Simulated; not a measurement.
# EuGe3Al2BaGaH, PBE: a self-consistent calculation at fixed positions

Program: an electronic-structure code (development build), plane waves with its own PAW datasets. The cell is a stack of two films. It was generated, and needn't be a real material.

## Input

Lengths are in Å, energies in eV and positions fractional. Keys for the starting density, mixing and convergence are left out.

```yaml
crystal:
  lattice:
    - [4.109714, -0.026674, -0.027227]
    - [-0.039034, 6.108977, -0.040082]
    - [-0.051345, -0.051652, 7.884917]
  atoms:
    - { symbol: Eu, position: [0.335245, 0.288584, 0.252453] }
    - { symbol: Ge, position: [0.808195, 0.562411, 0.449421] }
    - { symbol: Ge, position: [0.782597, 0.077118, 0.10898] }
    - { symbol: Al, position: [0.85171, 0.925814, 0.423996] }
    - { symbol: Al, position: [0.841421, 0.656526, 0.063873] }
    - { symbol: Ge, position: [0.380371, 0.898268, 0.642018] }
    - { symbol: Ba, position: [0.377483, 0.446639, 0.910088] }
    - { symbol: Ga, position: [0.837631, 0.994799, 0.754579] }
    - { symbol: H, position: [0.873543, 0.334164, 0.776139] }
kpoints:
  mp_grid: { grid: [5, 3, 3], shift: [0.0, 0.5, 0.5] }
magnetization:
  spin_polarized: false
scf:
  occupations: { method: fermi_dirac }
  lower_state_search: "off"
hamiltonian:
  pseudopotentials: { kind: paw }
  xc: pbe
basis:
  ecutwfc: 420
```

## Result

- Free energy: -32463.9188 eV per cell, -3607.1021 eV per atom (its zero depends on the PAW datasets)
- Energy extrapolated to zero smearing: -32463.5053 eV per cell
- Valence electrons: 89
- k-points at the start of the run: 23
- Spin: not polarised

Electrons near each atom are the smooth valence density's integral over a sphere (radii in Å: Eu 1.40, Ge 1.40, Al 1.40, Ba 1.40, Ga 1.40, H 0.66). The spheres may overlap, only waves up to 11 Å⁻¹ are summed, and the values aren't ionic charges.

| Atom | Electrons |
|---|---|
| Eu 1 | 14.99 |
| Ge 2 | 12.87 |
| Ge 3 | 13.10 |
| Al 4 | 2.26 |
| Al 5 | 2.12 |
| Ge 6 | 13.14 |
| Ba 7 | 7.64 |
| Ga 8 | 12.27 |
| H 9 | 0.61 |

Long-wave Fourier components of the smooth valence density, as its integral over the cell times exp(-iG·r), in electrons:

| h k l | d, Å | Re | Im |
|---|---|---|---|
| 0 0 1 | 7.884 | -3.10 | -2.02 |
| 0 1 0 | 6.108 | 11.0 | -7.82 |
| 0 1 -1 | 4.860 | 23.9 | -28.7 |
| 0 1 1 | 4.798 | -12.2 | 0.21 |
| 1 0 0 | 4.109 | -4.48 | 11.3 |
| 0 0 2 | 3.942 | -10.5 | -9.25 |
| 1 0 -1 | 3.664 | 1.30 | 0.32 |
| 1 0 1 | 3.624 | -0.41 | 1.68 |
| 1 -1 0 | 3.430 | 6.64 | 4.98 |
| 1 1 0 | 3.389 | -3.72 | 9.77 |
| 0 1 -2 | 3.332 | -16.4 | 36.4 |
| 0 1 2 | 3.292 | -15.0 | -13.4 |
| 1 -1 -1 | 3.150 | 14.2 | 28.0 |
| 1 -1 1 | 3.141 | -1.69 | 8.54 |

This state isn't known to be the ground state.
